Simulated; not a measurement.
# Co3Ba3O6, r2SCAN: a self-consistent calculation at fixed positions

Program: an electronic-structure code (development build), plane waves with its own PAW datasets. The cell matches entry 2310969 of the Crystallography Open Database, at 0.998 times its volume per atom.

## Input

Lengths are in Å, energies in eV and positions fractional. Keys for the starting density, mixing and convergence are left out.

```yaml
crystal:
  lattice:
    - [5.845679, 0.0, 0.0]
    - [-2.922839, 5.062508, 0.0]
    - [0.0, 0.0, 6.725029]
  atoms:
    - { symbol: Co, position: [0.5, 0.0, 0.3333] }
    - { symbol: Co, position: [0.0, 0.5, 0.66663] }
    - { symbol: Co, position: [0.5, 0.5, 0.99997] }
    - { symbol: Ba, position: [0.65, 0.0, 0.8333] }
    - { symbol: Ba, position: [0.0, 0.65, 0.16663] }
    - { symbol: Ba, position: [0.35, 0.35, 0.49997] }
    - { symbol: O, position: [0.41, 0.19, 0.15] }
    - { symbol: O, position: [0.81, 0.22, 0.48333] }
    - { symbol: O, position: [0.78, 0.59, 0.81667] }
    - { symbol: O, position: [0.19, 0.41, 0.85] }
    - { symbol: O, position: [0.22, 0.81, 0.51667] }
    - { symbol: O, position: [0.59, 0.78, 0.18333] }
kpoints:
  mp_grid: { grid: [4, 4, 3], shift: [0.0, 0.0, 0.5] }
magnetization:
  spin_polarized: false
scf:
  occupations: { method: fermi_dirac, width: 0.0173 }
  lower_state_search: "off"
hamiltonian:
  pseudopotentials: { kind: paw }
  xc: r2scan
basis:
  ecutwfc: 500
```

## Result

- Free energy: -36701.5850 eV per cell, -3058.4654 eV per atom (its zero depends on the PAW datasets)
- Energy extrapolated to zero smearing: -36701.5802 eV per cell
- Valence electrons: 117
- k-points at the start of the run: 10
- Spin: not polarised

Electrons near each atom are the smooth valence density's integral over a sphere (radii in Å: Co 1.39, Ba 1.40, O 0.95). The spheres may overlap, only waves up to 11 Å⁻¹ are summed, and the values aren't ionic charges.

| Atom | Electrons |
|---|---|
| Co 1 | 17.46 |
| Co 2 | 17.46 |
| Co 3 | 17.46 |
| Ba 4 | 7.42 |
| Ba 5 | 7.42 |
| Ba 6 | 7.42 |
| O 7 | 5.67 |
| O 8 | 5.67 |
| O 9 | 5.67 |
| O 10 | 5.67 |
| O 11 | 5.67 |
| O 12 | 5.67 |

Long-wave Fourier components of the smooth valence density, as the integral over the cell of the density times exp(-iG·r), in electrons:

| h k l | d, Å | Re | Im |
|---|---|---|---|
| 1 0 0 | 5.062 | -19.4 | 0.00 |
| 1 -1 0 | 5.062 | -19.4 | 0.00 |
| 0 1 0 | 5.062 | -19.4 | 0.00 |
| 1 0 1 | 4.045 | -18.9 | 32.7 |
| 1 0 -1 | 4.045 | -12.6 | -21.8 |
| 0 1 1 | 4.045 | -12.6 | -21.8 |
| 0 1 -1 | 4.045 | -18.9 | 32.7 |
| 1 -1 1 | 4.045 | 25.2 | 0.00 |
| 1 -1 -1 | 4.045 | 37.8 | -0.01 |
| 2 -1 0 | 2.923 | -21.8 | -5.40 |
| 1 1 0 | 2.923 | -21.8 | 5.40 |
| 1 -2 0 | 2.923 | -21.8 | 5.40 |
| 1 0 2 | 2.801 | -13.2 | -22.9 |
| 1 0 -2 | 2.801 | -5.96 | 10.3 |

This state isn't known to be the ground state. Spin polarisation was switched off, and a magnetic state may lie much lower.
